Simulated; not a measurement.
# AgNMn3, PBE0: a self-consistent calculation at fixed positions

Program: an electronic-structure code (development build), plane waves with its own PAW datasets. The cell matches entry 1509463 of the Crystallography Open Database, at 1.043 times its volume per atom.

## Input

Lengths are in Å, energies in eV and positions fractional. Keys for the starting density, mixing and convergence are left out.

```yaml
crystal:
  lattice:
    - [4.075925, 0.0, 0.0]
    - [0.0, 4.075925, 0.0]
    - [0.0, 0.0, 4.075925]
  atoms:
    - { symbol: Ag, position: [0.0, 0.0, 0.0], spin: 0.0 }
    - { symbol: "N", position: [0.5, 0.5, 0.5], spin: 0.0 }
    - { symbol: Mn, position: [0.0, 0.5, 0.5], spin: 4.5 }
    - { symbol: Mn, position: [0.5, 0.0, 0.5], spin: -4.5 }
    - { symbol: Mn, position: [0.5, 0.5, 0.0], spin: 4.5 }
kpoints:
  mp_grid: { grid: [5, 5, 5], shift: [0, 0, 0] }
magnetization:
  spin_polarized: true
scf:
  occupations: { method: fermi_dirac, width: 0.0349 }
hamiltonian:
  pseudopotentials: { kind: paw }
  xc: pbe0
basis:
  ecutwfc: 420
```

## Result

- Free energy: -19672.9099 eV per cell, -3934.5820 eV per atom (its zero depends on the PAW datasets)
- Energy extrapolated to zero smearing: -19672.9090 eV per cell
- Valence electrons: 69
- k-points at the start of the run: 18
- Spin: collinear
- Total spin moment of the cell: about 3.6 μB

Electrons near each atom are the smooth valence density's integral over a sphere (radii in Å: Ag 1.40, N 1.02, Mn 1.40). The spheres may overlap, only waves up to 11 Å⁻¹ are summed, and the values aren't ionic charges. The spin moments are the program's own, from other spheres that don't overlap.

| Atom | Electrons | Spin moment, μB |
|---|---|---|
| Ag 1 | 18.23 | -0.05 |
| N 2 | 5.08 | -0.05 |
| Mn 3 | 14.44 | 3.60 |
| Mn 4 | 14.42 | -3.69 |
| Mn 5 | 14.44 | 3.60 |

Long-wave Fourier components of the smooth valence density, as its integral over the cell times exp(-iG·r), in electrons:

| h k l | d, Å | Re | Im |
|---|---|---|---|
| 0 0 1 | 4.076 | -0.97 | 0.00 |
| 0 1 0 | 4.076 | -0.99 | 0.00 |
| 1 0 0 | 4.076 | -0.97 | 0.00 |
| 0 1 1 | 2.882 | 5.48 | 0.00 |
| 0 1 -1 | 2.882 | 5.48 | 0.00 |
| 1 0 1 | 2.882 | 5.45 | 0.00 |
| 1 0 -1 | 2.882 | 5.45 | 0.00 |
| 1 1 0 | 2.882 | 5.48 | 0.00 |
| 1 -1 0 | 2.882 | 5.48 | 0.00 |
| 1 1 1 | 2.353 | 33.6 | 0.00 |
| 1 1 -1 | 2.353 | 33.6 | 0.00 |
| 1 -1 1 | 2.353 | 33.6 | 0.00 |
| 1 -1 -1 | 2.353 | 33.6 | 0.00 |
| 0 0 2 | 2.038 | 33.8 | 0.00 |

This state isn't known to be the ground state.
